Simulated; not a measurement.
# F6NiSn, PBE: a self-consistent calculation at fixed positions

Program: an electronic-structure code (development build), plane waves with its own PAW datasets. The cell is a known structure type with other elements put in, then strained and with its atoms displaced. It was generated, and needn't be a real material.

## Input

Lengths are in Å, energies in eV and positions fractional. Keys for the starting density, mixing and convergence are left out.

```yaml
crystal:
  lattice:
    - [2.401671, 4.243419, -0.092661]
    - [-2.575582, 4.343827, 0.028388]
    - [-2.626312, 1.448086, 4.483825]
  atoms:
    - { symbol: F, position: [0.431095, 0.550717, 0.249288] }
    - { symbol: F, position: [0.013899, 0.181446, 0.256711] }
    - { symbol: F, position: [0.803329, 0.757323, 0.257364] }
    - { symbol: F, position: [0.562577, 0.467134, 0.741977] }
    - { symbol: F, position: [0.968935, 0.831006, 0.748885] }
    - { symbol: F, position: [0.198562, 0.223735, 0.748314] }
    - { symbol: Ni, position: [0.4832, 0.013959, 0.489782], spin: -3.7 }
    - { symbol: Sn, position: [0.992606, 0.009154, 0.992453] }
kpoints:
  mp_grid: { grid: [5, 5, 4], shift: [0.0, 0.5, 0.5] }
magnetization:
  spin_polarized: true
scf:
  occupations: { method: fermi_dirac }
  lower_state_search: "off"
hamiltonian:
  pseudopotentials: { kind: paw }
  xc: pbe
basis:
  ecutwfc: 420
```

## Result

- Free energy: -16712.8658 eV per cell, -2089.1082 eV per atom (its zero depends on the PAW datasets)
- Valence electrons: 74
- Spin: collinear
- Total spin moment of the cell: about -2.0 μB

Electrons near each atom are the smooth valence density's integral over a sphere (radii in Å: F 0.96, Ni 1.38, Sn 1.40). The spheres may overlap, only waves up to 11 Å⁻¹ are summed, and the values aren't ionic charges. The spin moments are the program's own, from other spheres that don't overlap.

| Atom | Electrons | Spin moment, μB |
|---|---|---|
| F 1 | 6.74 | -0.04 |
| F 2 | 6.71 | -0.05 |
| F 3 | 6.70 | -0.04 |
| F 4 | 6.75 | -0.04 |
| F 5 | 6.73 | -0.04 |
| F 6 | 6.75 | -0.04 |
| Ni 7 | 16.76 | -1.68 |
| Sn 8 | 13.18 | 0.00 |

Long-wave Fourier components of the smooth valence density, as the integral over the cell of the density times exp(-iG·r), in electrons:

| h k l | d, Å | Re | Im |
|---|---|---|---|
| 0 0 1 | 4.430 | -5.96 | -0.50 |
| 0 1 1 | 4.203 | -0.46 | 1.31 |
| 1 1 0 | 4.103 | -0.11 | -1.35 |
| 1 0 0 | 3.970 | -0.20 | -0.71 |
| 1 0 -1 | 3.650 | 18.6 | 0.52 |
| 0 1 0 | 3.599 | 18.5 | -1.25 |
| 1 1 1 | 3.578 | 18.8 | 1.71 |
| 0 1 2 | 2.692 | 23.9 | 1.06 |
| 1 1 -1 | 2.648 | 23.5 | -0.88 |
| 1 0 1 | 2.551 | 22.9 | 2.29 |
| 1 2 1 | 2.524 | 5.44 | -0.80 |
| 1 -1 -1 | 2.485 | 6.49 | 0.67 |
| 2 1 0 | 2.436 | 5.72 | 1.67 |
| 1 0 -2 | 2.302 | -8.70 | -1.19 |

This state isn't known to be the ground state.
